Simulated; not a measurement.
# HgIn, HSE06: a self-consistent calculation at fixed positions

Program: an electronic-structure code (development build), plane waves with its own PAW datasets. The cell is a known structure type with other elements put in, at an estimated volume. It was generated, and needn't be a real material.

## Input

Lengths are in Å, energies in eV and positions fractional. Keys for the starting density, mixing and convergence are left out.

```yaml
crystal:
  lattice:
    - [3.607767, 0.0, 0.0]
    - [0.0, 3.607767, 0.0]
    - [0.0, 0.0, 3.607767]
  atoms:
    - { symbol: Hg, position: [0.0, 0.0, 0.0] }
    - { symbol: In, position: [0.5, 0.5, 0.5] }
kpoints:
  mp_grid: { grid: [3, 3, 3], shift: [0, 0, 0] }
magnetization:
  spin_polarized: false
scf:
  occupations: { method: fermi_dirac }
hamiltonian:
  pseudopotentials: { kind: paw }
  xc: hse06
basis:
  ecutwfc: 420
```

## Result

The hybrid ran on the mesh above. Its free energy and density were then corrected to a 5×5×5 mesh, by adding the change that a PBE run showed between the two meshes.

- Free energy: -19418.3371 eV per cell, -9709.1686 eV per atom (its zero depends on the PAW datasets)
- Valence electrons: 33
- k-points at the start of the run: 4
- Spin: not polarised

Electrons near each atom are the smooth valence density's integral over a sphere (radii in Å: Hg 1.40, In 1.40). The spheres may overlap, only waves up to 11 Å⁻¹ are summed, and the values aren't ionic charges.

| Atom | Electrons |
|---|---|
| Hg 1 | 18.61 |
| In 2 | 11.37 |

Long-wave Fourier components of the smooth valence density, as the integral over the cell of the density times exp(-iG·r), in electrons:

| h k l | d, Å | Re | Im |
|---|---|---|---|
| 0 0 1 | 3.608 | 5.61 | 0.00 |
| 0 1 0 | 3.608 | 5.61 | 0.00 |
| 1 0 0 | 3.608 | 5.61 | 0.00 |
| 0 1 1 | 2.551 | 17.1 | 0.00 |
| 0 1 -1 | 2.551 | 17.1 | 0.00 |
| 1 0 1 | 2.551 | 17.1 | 0.00 |
| 1 0 -1 | 2.551 | 17.1 | 0.00 |
| 1 1 0 | 2.551 | 17.1 | 0.00 |
| 1 -1 0 | 2.551 | 17.1 | 0.00 |
| 1 1 1 | 2.083 | 3.21 | 0.00 |
| 1 1 -1 | 2.083 | 3.21 | 0.00 |
| 1 -1 1 | 2.083 | 3.21 | 0.00 |
| 1 -1 -1 | 2.083 | 3.21 | 0.00 |
| 0 0 2 | 1.804 | 10.6 | 0.00 |

This state isn't known to be the ground state.
